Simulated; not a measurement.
# Br6Rb2Te, PBE with spin-orbit coupling: a self-consistent calculation at fixed positions

Program: an electronic-structure code (development build), plane waves with its own PAW datasets. The cell is a known structure type with other elements put in, at an estimated volume. It was generated, and needn't be a real material.

## Input

Lengths are in Å, energies in eV and positions fractional. Keys for the starting density, mixing and convergence are left out.

```yaml
crystal:
  lattice:
    - [0.0, 5.46209, 5.46209]
    - [5.46209, 0.0, 5.46209]
    - [5.46209, 5.46209, 0.0]
  atoms:
    - { symbol: Br, position: [0.75, 0.25, 0.25] }
    - { symbol: Br, position: [0.25, 0.75, 0.25] }
    - { symbol: Br, position: [0.25, 0.75, 0.75] }
    - { symbol: Br, position: [0.75, 0.25, 0.75] }
    - { symbol: Br, position: [0.25, 0.25, 0.75] }
    - { symbol: Br, position: [0.75, 0.75, 0.25] }
    - { symbol: Rb, position: [0.25, 0.25, 0.25] }
    - { symbol: Rb, position: [0.75, 0.75, 0.75] }
    - { symbol: Te, position: [0.0, 0.0, 0.0] }
kpoints:
  mp_grid: { grid: [3, 3, 3], shift: [0.0, 0.0, 0.0] }
magnetization:
  noncollinear: true
  spin_orbit: true
scf:
  occupations: { method: gaussian, width: 0.2239 }
hamiltonian:
  pseudopotentials: { kind: paw_fr }
  xc: pbe
basis:
  ecutwfc: 420
```

## Result

- Free energy: -30229.1253 eV per cell, -3358.7917 eV per atom (its zero depends on the PAW datasets)
- Energy extrapolated to zero smearing: -30229.1253 eV per cell
- Valence electrons: 76
- k-points at the start of the run: 4
- Spin: spinor wavefunctions, with every site's spin moment under 0.01 μB

Electrons near each atom are the smooth valence density's integral over a sphere (radii in Å: Br 1.40, Rb 1.40, Te 1.40). The spheres may overlap, only waves up to 11 Å⁻¹ are summed, and the values aren't ionic charges.

| Atom | Electrons |
|---|---|
| Br 1 | 6.04 |
| Br 2 | 6.04 |
| Br 3 | 6.04 |
| Br 4 | 6.04 |
| Br 5 | 6.04 |
| Br 6 | 6.04 |
| Rb 7 | 7.42 |
| Rb 8 | 7.42 |
| Te 9 | 13.80 |

Long-wave Fourier components of the smooth valence density, as its integral over the cell times exp(-iG·r), in electrons:

| h k l | d, Å | Re | Im |
|---|---|---|---|
| 0 0 1 | 6.307 | 13.6 | 0.00 |
| 0 1 0 | 6.307 | 13.6 | 0.00 |
| 1 0 0 | 6.307 | 13.6 | 0.00 |
| 1 1 1 | 6.307 | 13.6 | 0.00 |
| 0 1 1 | 5.462 | 10.3 | 0.00 |
| 1 0 1 | 5.462 | 10.3 | 0.00 |
| 1 1 0 | 5.462 | 10.3 | 0.00 |
| 1 2 1 | 3.862 | 13.4 | 0.00 |
| 2 1 1 | 3.862 | 13.4 | 0.00 |
| 0 1 -1 | 3.862 | 13.4 | 0.00 |
| 1 0 -1 | 3.862 | 13.4 | 0.00 |
| 1 1 2 | 3.862 | 13.4 | 0.00 |
| 1 -1 0 | 3.862 | 13.4 | 0.00 |
| 1 1 -1 | 3.294 | 9.92 | 0.00 |

This state isn't known to be the ground state.
